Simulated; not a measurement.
# Ba2Co2S4, a composed functional: a self-consistent calculation at fixed positions

Program: an electronic-structure code (development build), plane waves with its own PAW datasets. The cell is strained, with displaced atoms. It was generated, and needn't be a real material.

## Input

Lengths are in Å, energies in eV and positions fractional. Keys for the starting density, mixing and convergence are left out.

```yaml
crystal:
  lattice:
    - [4.607376, -0.016923, 0.002815]
    - [-0.033072, 8.957786, -0.01084]
    - [-0.031745, -0.005416, 4.627094]
  atoms:
    - { symbol: Ba, position: [0.740221, 0.203873, 0.775657] }
    - { symbol: Ba, position: [0.178432, 0.830915, 0.296795] }
    - { symbol: Co, position: [0.745263, 0.604735, 0.735112] }
    - { symbol: Co, position: [0.286193, 0.415462, 0.283865] }
    - { symbol: S, position: [0.7198, 0.871567, 0.784255] }
    - { symbol: S, position: [0.244501, 0.110026, 0.163224] }
    - { symbol: S, position: [0.775933, 0.477184, 0.306067] }
    - { symbol: S, position: [0.248805, 0.488897, 0.788814] }
kpoints:
  mp_grid: { grid: [4, 2, 4], shift: [0.0, 0.5, 0.5] }
magnetization:
  spin_polarized: false
scf:
  occupations: { method: fermi_dirac }
  lower_state_search: "off"
hamiltonian:
  pseudopotentials: { kind: paw }
  xc:
    exchange: { pbe: { weight: 1.0, kappa: 0.968, mu: 0.1348 } }
    correlation: lyp
basis:
  ecutwfc: 420
```

## Result

- Free energy: -25460.3631 eV per cell, -3182.5454 eV per atom (its zero depends on the PAW datasets)
- Energy extrapolated to zero smearing: -25460.2247 eV per cell
- Valence electrons: 78
- k-points at the start of the run: 16
- Spin: not polarised

Electrons near each atom are the smooth valence density's integral over a sphere (radii in Å: Ba 1.40, Co 1.39, S 1.32). The spheres may overlap, only waves up to 11 Å⁻¹ are summed, and the values aren't ionic charges.

| Atom | Electrons |
|---|---|
| Ba 1 | 7.38 |
| Ba 2 | 7.44 |
| Co 3 | 16.38 |
| Co 4 | 16.47 |
| S 5 | 5.31 |
| S 6 | 5.35 |
| S 7 | 5.33 |
| S 8 | 5.27 |

Long-wave Fourier components of the smooth valence density, as its integral over the cell times exp(-iG·r), in electrons:

| h k l | d, Å | Re | Im |
|---|---|---|---|
| 0 1 0 | 8.958 | -23.1 | 0.28 |
| 0 0 1 | 4.627 | -2.50 | 1.09 |
| 1 0 0 | 4.607 | -1.46 | 0.79 |
| 0 2 0 | 4.479 | 11.6 | 2.23 |
| 0 1 -1 | 4.115 | 17.2 | -1.78 |
| 1 -1 0 | 4.109 | 14.6 | -3.47 |
| 0 1 1 | 4.107 | -5.70 | -2.39 |
| 1 1 0 | 4.085 | -8.47 | 2.58 |
| 1 0 -1 | 3.275 | 32.7 | 0.89 |
| 1 0 1 | 3.255 | -32.8 | -0.06 |
| 1 -2 0 | 3.223 | -24.1 | -3.91 |
| 0 2 -1 | 3.222 | -25.3 | 1.00 |
| 0 2 1 | 3.214 | 22.2 | -8.24 |
| 1 2 0 | 3.200 | 20.6 | -6.24 |

This state isn't known to be the ground state.
